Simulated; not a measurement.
# RuNaO2, a composed functional: a self-consistent calculation at fixed positions

Program: an electronic-structure code (development build), plane waves with its own PAW datasets. The cell is strained, with displaced atoms. It was generated, and needn't be a real material.

## Input

Lengths are in Å, energies in eV and positions fractional. Keys for the starting density, mixing and convergence are left out.

```yaml
crystal:
  lattice:
    - [1.537151, 2.65391, 0.009636]
    - [-1.541354, 2.656337, 0.000117]
    - [0.018738, -1.759823, 5.57647]
  atoms:
    - { symbol: Ru, position: [0.509861, 0.490328, 0.497721], spin: 2.0 }
    - { symbol: Na, position: [0.992722, 0.001871, 0.001398], spin: 0.0 }
    - { symbol: O, position: [0.239676, 0.244451, 0.705906], spin: 0.0 }
    - { symbol: O, position: [0.757278, 0.772433, 0.287823], spin: 0.0 }
kpoints:
  mp_grid: { grid: [7, 7, 3], shift: [0, 0, 0] }
magnetization:
  spin_polarized: true
scf:
  occupations: { method: fermi_dirac, width: 0.108 }
hamiltonian:
  pseudopotentials: { kind: paw }
  xc:
    exchange: hjs_pbesol
    correlation: pbesol
    exx: { coeff: 0.334, omega: 0.206 }
basis:
  ecutwfc: 420
```

## Result

- Free energy: -8448.2660 eV per cell, -2112.0665 eV per atom (its zero depends on the PAW datasets)
- Energy extrapolated to zero smearing: -8448.2660 eV per cell
- Valence electrons: 37
- k-points at the start of the run: 74
- Spin: collinear
- Total spin moment of the cell: about 1.0 μB

Electrons near each atom are the smooth valence density's integral over a sphere (radii in Å: Ru 1.40, Na 1.40, O 0.95). The spheres may overlap, only waves up to 11 Å⁻¹ are summed, and the values aren't ionic charges. The spin moments are the program's own, from other spheres that don't overlap.

| Atom | Electrons | Spin moment, μB |
|---|---|---|
| Ru 1 | 15.15 | 0.71 |
| Na 2 | 8.44 | 0.00 |
| O 3 | 5.70 | 0.04 |
| O 4 | 5.70 | 0.04 |

Long-wave Fourier components of the smooth valence density, as the integral over the cell of the density times exp(-iG·r), in electrons:

| h k l | d, Å | Re | Im |
|---|---|---|---|
| 0 0 1 | 5.580 | -8.34 | -0.32 |
| 0 0 2 | 2.790 | 7.91 | -0.15 |
| 1 0 0 | 2.631 | -1.56 | 0.81 |
| 0 1 0 | 2.631 | -1.30 | -0.61 |
| 1 1 -1 | 2.621 | -1.09 | 0.34 |
| 0 1 -1 | 2.542 | 6.46 | 0.93 |
| 1 1 0 | 2.534 | 6.40 | 0.54 |
| 1 0 -1 | 2.531 | 6.43 | -0.20 |
| 1 0 1 | 2.253 | 19.3 | 0.08 |
| 0 1 1 | 2.244 | 19.2 | 0.18 |
| 1 1 -2 | 2.238 | 19.1 | -0.44 |
| 0 1 -2 | 2.089 | 1.77 | -0.42 |
| 1 1 1 | 2.084 | 1.63 | 0.00 |
| 1 0 -2 | 2.076 | 2.00 | 0.83 |

This state isn't known to be the ground state.
